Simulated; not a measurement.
# S4Bi3Cl4, r2SCAN: a self-consistent calculation at fixed positions

Program: an electronic-structure code (development build), plane waves with its own PAW datasets. The cell is a crystal's, with a point defect. It was generated, and needn't be a real material.

## Input

Lengths are in Å, energies in eV and positions fractional. Keys for the starting density, mixing and convergence are left out.

```yaml
crystal:
  lattice:
    - [7.65724, -0.115105, -0.093736]
    - [-0.059336, 4.055846, 0.001184]
    - [-0.12084, 0.002961, 10.230966]
  atoms:
    - { symbol: S, position: [0.822649, 0.254901, 0.963883] }
    - { symbol: S, position: [0.680035, 0.774378, 0.448514] }
    - { symbol: S, position: [0.322215, 0.280766, 0.549833] }
    - { symbol: S, position: [0.17546, 0.755179, 0.050156] }
    - { symbol: Bi, position: [0.384392, 0.748641, 0.361043] }
    - { symbol: Bi, position: [0.624973, 0.282326, 0.612044] }
    - { symbol: Bi, position: [0.856105, 0.70786, 0.128586] }
    - { symbol: Cl, position: [0.534988, 0.278672, 0.198419] }
    - { symbol: Cl, position: [0.983268, 0.73071, 0.700537] }
    - { symbol: Cl, position: [0.00261, 0.211571, 0.315048] }
    - { symbol: Cl, position: [0.461766, 0.7313, 0.803354] }
kpoints:
  mp_grid: { grid: [3, 5, 2], shift: [0.5, 0.5, 0.5] }
magnetization:
  spin_polarized: false
scf:
  occupations: { method: methfessel_paxton, width: 0.0243 }
  lower_state_search: "off"
hamiltonian:
  pseudopotentials: { kind: paw }
  xc: r2scan
total_charge: -1
basis:
  ecutwfc: 500
```

## Result

- Free energy: -45188.9354 eV per cell, -4108.0850 eV per atom (its zero depends on the PAW datasets)
- Energy extrapolated to zero smearing: -45188.9356 eV per cell
- Valence electrons: 98
- k-points at the start of the run: 15
- Spin: not polarised

Electrons near each atom are the smooth valence density's integral over a sphere (radii in Å: S 1.32, Bi 1.40, Cl 1.28). The spheres may overlap, only waves up to 11 Å⁻¹ are summed, and the values aren't ionic charges.

| Atom | Electrons |
|---|---|
| S 1 | 5.14 |
| S 2 | 5.45 |
| S 3 | 5.34 |
| S 4 | 5.00 |
| Bi 5 | 12.70 |
| Bi 6 | 12.73 |
| Bi 7 | 12.71 |
| Cl 8 | 6.23 |
| Cl 9 | 6.10 |
| Cl 10 | 6.21 |
| Cl 11 | 6.13 |

Long-wave Fourier components of the smooth valence density, as its integral over the cell times exp(-iG·r), in electrons:

| h k l | d, Å | Re | Im |
|---|---|---|---|
| 0 0 1 | 10.229 | -10.1 | -11.9 |
| 1 0 0 | 7.653 | -10.4 | 11.3 |
| 1 0 -1 | 6.200 | 20.8 | 9.28 |
| 1 0 1 | 6.058 | 15.5 | 1.11 |
| 0 0 2 | 5.114 | -2.98 | -11.1 |
| 1 0 -2 | 4.300 | -15.9 | 8.64 |
| 1 0 2 | 4.206 | 16.1 | -4.49 |
| 0 1 0 | 4.054 | -5.76 | 10.1 |
| 2 0 0 | 3.826 | 7.52 | 10.3 |
| 0 1 1 | 3.769 | 6.38 | 6.55 |
| 0 1 -1 | 3.769 | -7.93 | 8.73 |
| 1 -1 0 | 3.627 | -5.14 | -7.57 |
| 2 0 -1 | 3.613 | -14.4 | 6.12 |
| 2 0 1 | 3.556 | 9.02 | 8.02 |

This state isn't known to be the ground state.
